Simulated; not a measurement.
# Bi2Cl4Cu2S2, r2SCAN: a self-consistent calculation at fixed positions

Program: an electronic-structure code (development build), plane waves with its own PAW datasets. The cell is a slab in vacuum. It was generated, and needn't be a real material.

## Input

Lengths are in Å, energies in eV and positions fractional. Keys for the starting density, mixing and convergence are left out.

```yaml
crystal:
  lattice:
    - [10.604149, 0.0, 0.0]
    - [0.538907, -3.893589, 0.0]
    - [0.0, 0.0, 21.55362069]
  atoms:
    - { symbol: Bi, position: [0.525641, 0.162709, 0.53533531] }
    - { symbol: Bi, position: [0.911985, 0.450292, 0.6056347] }
    - { symbol: Cl, position: [0.29048, 0.237827, 0.48505475] }
    - { symbol: Cl, position: [0.768845, 0.485967, 0.51146122] }
    - { symbol: Cl, position: [0.524417, 0.575927, 0.4084156] }
    - { symbol: Cl, position: [0.044992, 0.347612, 0.3943653] }
    - { symbol: Cu, position: [0.219925, 0.747286, 0.57784788] }
    - { symbol: Cu, position: [0.873449, 0.930901, 0.44005843] }
    - { symbol: S, position: [0.423137, 0.706061, 0.60008382] }
    - { symbol: S, position: [0.00638, 0.910777, 0.54514585] }
kpoints:
  mp_grid: { grid: [2, 5, 1], shift: [0.5, 0.5, 0.0] }
magnetization:
  spin_polarized: false
scf:
  occupations: { method: cold, width: 0.0508 }
  lower_state_search: "off"
hamiltonian:
  pseudopotentials: { kind: paw }
  xc: r2scan
efield:
  axis: 3
  dipole_correction: true
basis:
  ecutwfc: 500
```

## Result

- Free energy: -44231.6411 eV per cell, -4423.1641 eV per atom (its zero depends on the PAW datasets)
- Energy extrapolated to zero smearing: -44231.6411 eV per cell
- Valence electrons: 108
- k-points at the start of the run: 5
- Spin: not polarised

Electrons near each atom are the smooth valence density's integral over a sphere (radii in Å: Bi 1.40, Cl 1.28, Cu 1.40, S 1.32). The spheres may overlap, only waves up to 11 Å⁻¹ are summed, and the values aren't ionic charges.

| Atom | Electrons |
|---|---|
| Bi 1 | 12.58 |
| Bi 2 | 12.78 |
| Cl 3 | 6.11 |
| Cl 4 | 6.22 |
| Cl 5 | 6.05 |
| Cl 6 | 6.04 |
| Cu 7 | 18.33 |
| Cu 8 | 17.84 |
| S 9 | 5.38 |
| S 10 | 5.30 |

Long-wave Fourier components of the smooth valence density, as its integral over the cell times exp(-iG·r), in electrons:

| h k l | d, Å | Re | Im |
|---|---|---|---|
| 0 0 1 | 21.554 | -95.7 | 11.0 |
| 0 0 2 | 10.777 | 63.7 | -17.7 |
| 1 0 0 | 10.504 | 13.8 | 0.79 |
| 1 0 1 | 9.442 | -2.51 | -1.61 |
| 1 0 -1 | 9.442 | -19.1 | -0.68 |
| 1 0 2 | 7.522 | -12.2 | 4.18 |
| 1 0 -2 | 7.522 | 18.6 | 0.21 |
| 0 0 3 | 7.184 | -24.6 | 18.0 |
| 1 0 3 | 5.930 | 25.8 | -8.78 |
| 1 0 -3 | 5.930 | -14.4 | 1.15 |
| 0 0 4 | 5.388 | -8.50 | -12.9 |
| 2 0 0 | 5.252 | 7.12 | 20.3 |
| 2 0 1 | 5.103 | -5.97 | -22.5 |
| 2 0 -1 | 5.103 | -3.76 | -13.0 |

This state isn't known to be the ground state.
